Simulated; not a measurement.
# AsRb3F6, a composed functional: a self-consistent calculation at fixed positions

Program: an electronic-structure code (development build), plane waves with its own PAW datasets. The cell is a known structure type with other elements put in, at an estimated volume. It was generated, and needn't be a real material.

## Input

Lengths are in Å, energies in eV and positions fractional. Keys for the starting density, mixing and convergence are left out.

```yaml
crystal:
  lattice:
    - [0.0, 4.696907, 4.696907]
    - [4.696907, 0.0, 4.696907]
    - [4.696907, 4.696907, 0.0]
  atoms:
    - { symbol: As, position: [0.0, 0.0, 0.0] }
    - { symbol: Rb, position: [0.25, 0.25, 0.25] }
    - { symbol: Rb, position: [0.75, 0.75, 0.75] }
    - { symbol: Rb, position: [0.5, 0.5, 0.5] }
    - { symbol: F, position: [0.7971, 0.2029, 0.2029] }
    - { symbol: F, position: [0.2029, 0.7971, 0.2029] }
    - { symbol: F, position: [0.2029, 0.7971, 0.7971] }
    - { symbol: F, position: [0.7971, 0.2029, 0.7971] }
    - { symbol: F, position: [0.2029, 0.2029, 0.7971] }
    - { symbol: F, position: [0.7971, 0.7971, 0.2029] }
kpoints:
  mp_grid: { grid: [4, 4, 4], shift: [0.0, 0.0, 0.0] }
magnetization:
  spin_polarized: false
scf:
  occupations: { method: gaussian, width: 0.0536 }
  lower_state_search: "off"
hamiltonian:
  pseudopotentials: { kind: paw }
  xc: { exchange: { rpw86: 0.58, slater: 0.42 }, correlation: lda }
basis:
  ecutwfc: 420
```

## Result

- Free energy: -19556.1179 eV per cell, -1955.6118 eV per atom (its zero depends on the PAW datasets)
- Energy extrapolated to zero smearing: -19556.1179 eV per cell
- Valence electrons: 84
- k-points at the start of the run: 8
- Spin: not polarised

Electrons near each atom are the smooth valence density's integral over a sphere (radii in Å: As 1.40, Rb 1.40, F 0.96). The spheres may overlap, only waves up to 11 Å⁻¹ are summed, and the values aren't ionic charges.

| Atom | Electrons |
|---|---|
| As 1 | 15.11 |
| Rb 2 | 7.41 |
| Rb 3 | 7.41 |
| Rb 4 | 7.47 |
| F 5 | 6.73 |
| F 6 | 6.73 |
| F 7 | 6.73 |
| F 8 | 6.73 |
| F 9 | 6.73 |
| F 10 | 6.73 |

Long-wave Fourier components of the smooth valence density, as its integral over the cell times exp(-iG·r), in electrons:

| h k l | d, Å | Re | Im |
|---|---|---|---|
| 0 0 1 | 5.423 | 17.5 | 0.00 |
| 0 1 0 | 5.423 | 17.5 | 0.00 |
| 1 0 0 | 5.423 | 17.5 | 0.00 |
| 1 1 1 | 5.423 | 17.5 | 0.00 |
| 0 1 1 | 4.697 | 21.1 | 0.00 |
| 1 0 1 | 4.697 | 21.1 | 0.00 |
| 1 1 0 | 4.697 | 21.1 | 0.00 |
| 0 1 -1 | 3.321 | 16.8 | 0.00 |
| 1 0 -1 | 3.321 | 16.8 | 0.00 |
| 1 1 2 | 3.321 | 16.8 | 0.00 |
| 1 -1 0 | 3.321 | 16.8 | 0.00 |
| 1 2 1 | 3.321 | 16.8 | 0.00 |
| 2 1 1 | 3.321 | 16.8 | 0.00 |
| 0 1 2 | 2.832 | 3.55 | 0.00 |

This state isn't known to be the ground state.
